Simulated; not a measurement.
# La2N2V2, a composed functional: a self-consistent calculation at fixed positions

Program: an electronic-structure code (development build), plane waves with its own PAW datasets. The cell is a known structure type with other elements put in, at an estimated volume. It was generated, and needn't be a real material.

## Input

Lengths are in Å, energies in eV and positions fractional. Keys for the starting density, mixing and convergence are left out.

```yaml
crystal:
  lattice:
    - [3.58811348, 0.0, 0.0]
    - [0.0, 3.58811348, 0.0]
    - [0.0, 0.0, 7.90181426]
  atoms:
    - { symbol: La, position: [0.0, 0.5, 0.135] }
    - { symbol: La, position: [0.5, 0.0, 0.865] }
    - { symbol: "N", position: [0.0, 0.0, 0.0] }
    - { symbol: "N", position: [0.5, 0.5, 0.0] }
    - { symbol: V, position: [0.0, 0.5, 0.66] }
    - { symbol: V, position: [0.5, 0.0, 0.34] }
kpoints:
  mp_grid: { grid: [5, 5, 3], shift: [0.0, 0.0, 0.5] }
magnetization:
  spin_polarized: false
scf:
  occupations: { method: fermi_dirac }
  lower_state_search: "off"
hamiltonian:
  pseudopotentials: { kind: paw }
  xc: { exchange: { pbe: 0.17, b88: 0.83 }, correlation: lda }
basis:
  ecutwfc: 420
```

## Result

- Free energy: -19325.8191 eV per cell, -3220.9699 eV per atom (its zero depends on the PAW datasets)
- Energy extrapolated to zero smearing: -19325.6180 eV per cell
- Valence electrons: 58
- k-points at the start of the run: 12
- Spin: not polarised

Electrons near each atom are the smooth valence density's integral over a sphere (radii in Å: La 1.40, N 1.02, V 1.40). The spheres may overlap, only waves up to 11 Å⁻¹ are summed, and the values aren't ionic charges.

| Atom | Electrons |
|---|---|
| La 1 | 9.29 |
| La 2 | 9.29 |
| N 3 | 5.37 |
| N 4 | 5.37 |
| V 5 | 11.76 |
| V 6 | 11.76 |

Long-wave Fourier components of the smooth valence density, as its integral over the cell times exp(-iG·r), in electrons:

| h k l | d, Å | Re | Im |
|---|---|---|---|
| 0 0 1 | 7.902 | 9.03 | 0.00 |
| 0 0 2 | 3.951 | -1.39 | 0.00 |
| 0 1 1 | 3.267 | 0.00 | -7.65 |
| 0 1 -1 | 3.267 | 0.00 | 7.65 |
| 1 0 1 | 3.267 | 0.00 | 7.65 |
| 1 0 -1 | 3.267 | 0.00 | -7.65 |
| 0 1 2 | 2.656 | 0.00 | 20.4 |
| 0 1 -2 | 2.656 | 0.00 | -20.4 |
| 1 0 2 | 2.656 | 0.00 | -20.4 |
| 1 0 -2 | 2.656 | 0.00 | 20.4 |
| 0 0 3 | 2.634 | 16.0 | 0.00 |
| 1 1 0 | 2.537 | -14.4 | 0.00 |
| 1 -1 0 | 2.537 | -14.4 | 0.00 |
| 1 1 1 | 2.416 | 9.82 | 0.00 |

This state isn't known to be the ground state.
